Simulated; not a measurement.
# Fe4P2O10, PBE +U: a self-consistent calculation at fixed positions

Program: an electronic-structure code (development build), plane waves with its own PAW datasets. The cell matches entry 1545075 of the Crystallography Open Database, at 1.041 times its volume per atom.

## Input

Lengths are in Å, energies in eV and positions fractional. Keys for the starting density, mixing and convergence are left out.

```yaml
crystal:
  lattice:
    - [-2.71499822, 2.71499822, 6.33714123]
    - [2.71499822, -2.71499822, 6.33714123]
    - [2.71499822, 2.71499822, -6.33714123]
  atoms:
    - { symbol: Fe, position: [0.5, 0.5, 0.0], spin: 4.0 }
    - { symbol: Fe, position: [0.5, 0.0, 0.0], spin: 4.0 }
    - { symbol: Fe, position: [0.0, 0.5, 0.5], spin: 4.0 }
    - { symbol: Fe, position: [0.5, 0.5, 0.5], spin: 4.0 }
    - { symbol: P, position: [0.875, 0.125, 0.75] }
    - { symbol: P, position: [0.125, 0.875, 0.25] }
    - { symbol: O, position: [0.2947, 0.808, 0.4867] }
    - { symbol: O, position: [0.808, 0.8213, 0.5133] }
    - { symbol: O, position: [0.8213, 0.808, 0.0133] }
    - { symbol: O, position: [0.808, 0.2947, 0.9867] }
    - { symbol: O, position: [0.7053, 0.192, 0.5133] }
    - { symbol: O, position: [0.192, 0.7053, 0.0133] }
    - { symbol: O, position: [0.1787, 0.192, 0.9867] }
    - { symbol: O, position: [0.192, 0.1787, 0.4867] }
    - { symbol: O, position: [0.625, 0.375, 0.25] }
    - { symbol: O, position: [0.375, 0.625, 0.75] }
kpoints:
  mp_grid: { grid: [4, 4, 5], shift: [0.0, 0.0, 0.0] }
magnetization:
  spin_polarized: true
scf:
  occupations: { method: fermi_dirac }
  lower_state_search: full
hamiltonian:
  pseudopotentials: { kind: paw }
  xc: pbe
  hubbard:
    projectors: all-electron-ortho-atomic
    sites: [{ species: Fe, l: d, u_eff: 4.92 }]
basis:
  ecutwfc: 420
```

## Result

- Free energy: -25102.5388 eV per cell, -1568.9087 eV per atom (its zero depends on the PAW datasets)
- Energy extrapolated to zero smearing: -25102.5376 eV per cell
- Valence electrons: 134
- k-points at the start of the run: 42 (the crystal's symmetry wasn't imposed)
- Spin: collinear
- Total spin moment of the cell: about 0.0 μB

Electrons near each atom are the smooth valence density's integral over a sphere (radii in Å: Fe 1.40, P 1.39, O 0.95). The spheres may overlap, only waves up to 11 Å⁻¹ are summed, and the values aren't ionic charges. The spin moments are the program's own, from other spheres that don't overlap.

| Atom | Electrons | Spin moment, μB |
|---|---|---|
| Fe 1 | 15.26 | -3.98 |
| Fe 2 | 15.49 | 3.51 |
| Fe 3 | 15.49 | -3.51 |
| Fe 4 | 15.26 | 3.98 |
| P 5 | 9.67 | 0.00 |
| P 6 | 9.67 | 0.00 |
| O 7 | 5.93 | 0.07 |
| O 8 | 5.93 | -0.06 |
| O 9 | 5.93 | 0.06 |
| O 10 | 5.93 | -0.07 |
| O 11 | 5.93 | 0.07 |
| O 12 | 5.93 | -0.07 |
| O 13 | 5.93 | 0.06 |
| O 14 | 5.93 | -0.06 |
| O 15 | 5.68 | 0.00 |
| O 16 | 5.68 | 0.00 |

Long-wave Fourier components of the smooth valence density, as its integral over the cell times exp(-iG·r), in electrons:

| h k l | d, Å | Re | Im |
|---|---|---|---|
| 0 1 0 | 4.991 | -21.0 | 0.00 |
| 0 1 -1 | 4.991 | 21.3 | 0.00 |
| 1 0 0 | 4.991 | -21.0 | 0.00 |
| 1 0 -1 | 4.991 | -21.3 | 0.00 |
| 1 -1 0 | 3.840 | -0.32 | 0.00 |
| 1 2 -2 | 3.334 | -35.4 | 0.00 |
| 1 2 -1 | 3.334 | -35.8 | 0.00 |
| 2 1 -2 | 3.334 | -35.4 | 0.00 |
| 2 1 -1 | 3.334 | 35.8 | 0.00 |
| 0 2 -1 | 3.284 | -15.2 | 0.00 |
| 1 1 0 | 3.284 | 14.9 | 0.00 |
| 1 1 -2 | 3.284 | -15.6 | 0.00 |
| 2 0 -1 | 3.284 | 15.2 | 0.00 |
| 2 2 -2 | 3.169 | 37.5 | 0.00 |

This state isn't known to be the ground state.
